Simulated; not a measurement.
# Re2IrY, PBE: a self-consistent calculation at fixed positions

Program: an electronic-structure code (development build), plane waves with its own PAW datasets. The cell is a known structure type with other elements put in, then strained and with its atoms displaced. It was generated, and needn't be a real material.

## Input

Lengths are in Å, energies in eV and positions fractional. Keys for the starting density, mixing and convergence are left out.

```yaml
crystal:
  lattice:
    - [0.017262, 3.186832, 3.210846]
    - [3.284605, -0.028102, 3.256209]
    - [3.280029, 3.227619, -0.023525]
  atoms:
    - { symbol: Re, position: [0.275593, 0.226077, 0.233915] }
    - { symbol: Re, position: [0.729518, 0.747053, 0.777809] }
    - { symbol: Ir, position: [0.004829, 0.015597, 0.953857] }
    - { symbol: "Y", position: [0.538881, 0.477365, 0.46907] }
kpoints:
  mp_grid: { grid: [5, 5, 5], shift: [0.0, 0.5, 0.5] }
magnetization:
  spin_polarized: false
scf:
  occupations: { method: fermi_dirac }
  lower_state_search: "off"
hamiltonian:
  pseudopotentials: { kind: paw }
  xc: pbe
basis:
  ecutwfc: 420
```

## Result

- Free energy: -37517.8237 eV per cell, -9379.4559 eV per atom (its zero depends on the PAW datasets)
- Energy extrapolated to zero smearing: -37517.7226 eV per cell
- Valence electrons: 58
- k-points at the start of the run: 63
- Spin: not polarised

Electrons near each atom are the smooth valence density's integral over a sphere (radii in Å: Re 1.40, Ir 1.40, Y 1.40). The spheres may overlap, only waves up to 11 Å⁻¹ are summed, and the values aren't ionic charges.

| Atom | Electrons |
|---|---|
| Re 1 | 13.62 |
| Re 2 | 13.65 |
| Ir 3 | 15.99 |
| Y 4 | 9.51 |

Long-wave Fourier components of the smooth valence density, as its integral over the cell times exp(-iG·r), in electrons:

| h k l | d, Å | Re | Im |
|---|---|---|---|
| 0 1 0 | 3.779 | 6.57 | -2.01 |
| 0 0 1 | 3.772 | 7.65 | 1.99 |
| 1 1 1 | 3.735 | 3.87 | 1.25 |
| 1 0 0 | 3.709 | 2.47 | 1.31 |
| 0 1 1 | 3.274 | -1.45 | 3.21 |
| 1 1 0 | 3.245 | -1.32 | -3.21 |
| 1 0 1 | 3.221 | -1.63 | 3.41 |
| 1 2 1 | 2.312 | 22.2 | 2.64 |
| 0 1 -1 | 2.311 | 21.7 | -1.49 |
| 1 1 2 | 2.300 | 21.2 | 4.07 |
| 1 0 -1 | 2.297 | 21.0 | -3.55 |
| 1 -1 0 | 2.291 | 21.6 | -1.99 |
| 2 1 1 | 2.262 | 21.6 | 0.55 |
| 0 2 1 | 1.975 | 0.65 | -1.11 |

This state isn't known to be the ground state.
